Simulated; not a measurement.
# Ga2Sc3Cl8Na, PBE: a self-consistent calculation at fixed positions

Program: an electronic-structure code (development build), plane waves with its own PAW datasets. The cell is a known structure type with other elements put in, then strained and with its atoms displaced. It was generated, and needn't be a real material.

## Input

Lengths are in Å, energies in eV and positions fractional. Keys for the starting density, mixing and convergence are left out.

```yaml
crystal:
  lattice:
    - [3.980275, 6.70661, -0.046537]
    - [-4.129074, 6.792519, 0.022939]
    - [-0.055647, -0.010913, 6.381809]
  atoms:
    - { symbol: Ga, position: [0.660773, 0.6699, 0.400354] }
    - { symbol: Ga, position: [0.33747, 0.330556, 0.602868] }
    - { symbol: Sc, position: [0.502877, 0.491171, 0.005092] }
    - { symbol: Sc, position: [0.995216, 0.507182, 0.999419] }
    - { symbol: Sc, position: [0.50706, 0.996765, 0.992623] }
    - { symbol: Cl, position: [0.658616, 0.677309, 0.771613] }
    - { symbol: Cl, position: [0.327663, 0.33822, 0.232105] }
    - { symbol: Cl, position: [0.356939, 0.818291, 0.241558] }
    - { symbol: Cl, position: [0.821693, 0.357994, 0.233483] }
    - { symbol: Cl, position: [0.82301, 0.82206, 0.233121] }
    - { symbol: Cl, position: [0.175446, 0.181858, 0.759516] }
    - { symbol: Cl, position: [0.179983, 0.644529, 0.756684] }
    - { symbol: Cl, position: [0.638293, 0.179313, 0.76351] }
    - { symbol: Na, position: [0.003656, 4.0e-05, 0.497431] }
kpoints:
  mp_grid: { grid: [3, 3, 3], shift: [0.0, 0.5, 0.5] }
magnetization:
  spin_polarized: false
scf:
  occupations: { method: fermi_dirac }
  lower_state_search: "off"
hamiltonian:
  pseudopotentials: { kind: paw }
  xc: pbe
basis:
  ecutwfc: 420
```

## Result

- Free energy: -24109.6760 eV per cell, -1722.1197 eV per atom (its zero depends on the PAW datasets)
- Energy extrapolated to zero smearing: -24109.4911 eV per cell
- Valence electrons: 124
- k-points at the start of the run: 14
- Spin: not polarised

Electrons near each atom are the smooth valence density's integral over a sphere (radii in Å: Ga 1.40, Sc 1.40, Cl 1.28, Na 1.40). The spheres may overlap, only waves up to 11 Å⁻¹ are summed, and the values aren't ionic charges.

| Atom | Electrons |
|---|---|
| Ga 1 | 12.18 |
| Ga 2 | 12.24 |
| Sc 3 | 9.50 |
| Sc 4 | 9.48 |
| Sc 5 | 9.50 |
| Cl 6 | 6.31 |
| Cl 7 | 6.30 |
| Cl 8 | 6.29 |
| Cl 9 | 6.28 |
| Cl 10 | 6.29 |
| Cl 11 | 6.28 |
| Cl 12 | 6.27 |
| Cl 13 | 6.31 |
| Na 14 | 8.14 |

Long-wave Fourier components of the smooth valence density, as its integral over the cell times exp(-iG·r), in electrons:

| h k l | d, Å | Re | Im |
|---|---|---|---|
| 0 1 0 | 7.017 | -16.1 | 0.45 |
| 1 0 0 | 6.884 | -17.1 | 0.24 |
| 1 1 0 | 6.748 | -16.0 | 0.64 |
| 0 0 1 | 6.381 | 5.42 | 0.24 |
| 0 1 1 | 4.752 | 5.14 | 0.78 |
| 1 0 -1 | 4.719 | -19.9 | 2.36 |
| 0 1 -1 | 4.691 | -20.7 | -0.97 |
| 1 1 -1 | 4.645 | 5.09 | 2.08 |
| 1 0 1 | 4.641 | 5.67 | 0.89 |
| 1 1 1 | 4.628 | -20.8 | -0.21 |
| 1 -1 0 | 4.053 | 20.8 | 0.26 |
| 1 2 0 | 3.970 | 20.7 | -1.13 |
| 2 1 0 | 3.898 | 20.6 | -1.11 |
| 0 2 0 | 3.509 | 0.71 | 1.00 |

This state isn't known to be the ground state.
